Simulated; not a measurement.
# Cl4Bi2Ag2S2, PBE: a self-consistent calculation at fixed positions

Program: an electronic-structure code (development build), plane waves with its own PAW datasets. The cell is strained, with displaced atoms. It was generated, and needn't be a real material.

## Input

Lengths are in Å, energies in eV and positions fractional. Keys for the starting density, mixing and convergence are left out.

```yaml
crystal:
  lattice:
    - [4.015185, -0.007343, 0.00457]
    - [2.02027, -6.957531, 0.021477]
    - [-0.010155, 0.024701, -8.92684]
  atoms:
    - { symbol: Cl, position: [0.341717, 0.314468, 0.43864] }
    - { symbol: Cl, position: [0.648364, 0.685301, 0.933037] }
    - { symbol: Cl, position: [0.655052, 0.679984, 0.558869] }
    - { symbol: Cl, position: [0.330433, 0.317888, 0.0701] }
    - { symbol: Bi, position: [0.300352, 0.417688, 0.750026] }
    - { symbol: Bi, position: [0.712534, 0.580309, 0.24669] }
    - { symbol: Ag, position: [0.002875, 0.002533, 0.502114] }
    - { symbol: Ag, position: [0.006671, 0.998554, 0.001633] }
    - { symbol: S, position: [0.917207, 0.166241, 0.743916] }
    - { symbol: S, position: [0.073668, 0.839041, 0.242759] }
kpoints:
  mp_grid: { grid: [5, 3, 2], shift: [0.0, 0.5, 0.0] }
magnetization:
  spin_polarized: false
scf:
  occupations: { method: fermi_dirac }
  lower_state_search: "off"
hamiltonian:
  pseudopotentials: { kind: paw }
  xc: pbe
basis:
  ecutwfc: 420
```

## Result

- Free energy: -46102.3349 eV per cell, -4610.2335 eV per atom (its zero depends on the PAW datasets)
- Energy extrapolated to zero smearing: -46102.3344 eV per cell
- Valence electrons: 108
- k-points at the start of the run: 16
- Spin: not polarised

Electrons near each atom are the smooth valence density's integral over a sphere (radii in Å: Cl 1.28, Bi 1.40, Ag 1.40, S 1.32). The spheres may overlap, only waves up to 11 Å⁻¹ are summed, and the values aren't ionic charges.

| Atom | Electrons |
|---|---|
| Cl 1 | 6.17 |
| Cl 2 | 6.17 |
| Cl 3 | 6.17 |
| Cl 4 | 6.16 |
| Bi 5 | 12.54 |
| Bi 6 | 12.53 |
| Ag 7 | 17.94 |
| Ag 8 | 17.94 |
| S 9 | 5.35 |
| S 10 | 5.33 |

Long-wave Fourier components of the smooth valence density, as its integral over the cell times exp(-iG·r), in electrons:

| h k l | d, Å | Re | Im |
|---|---|---|---|
| 0 0 1 | 8.927 | 0.05 | -0.16 |
| 0 1 0 | 6.954 | 7.68 | -0.38 |
| 0 1 -1 | 5.500 | -11.4 | 0.98 |
| 0 1 1 | 5.471 | 11.3 | 1.04 |
| 0 0 2 | 4.463 | 15.9 | -1.89 |
| 1 1 0 | 3.861 | 21.0 | -1.17 |
| 1 0 0 | 3.854 | 20.3 | -0.85 |
| 0 1 -2 | 3.766 | 37.1 | 0.75 |
| 0 1 2 | 3.747 | 36.3 | -0.23 |
| 1 1 -1 | 3.549 | 8.50 | -1.15 |
| 1 1 1 | 3.539 | -8.61 | 0.85 |
| 1 0 -1 | 3.539 | -8.46 | 0.38 |
| 1 0 1 | 3.537 | 8.81 | -1.41 |
| 0 2 0 | 3.477 | 22.8 | -0.05 |

This state isn't known to be the ground state.
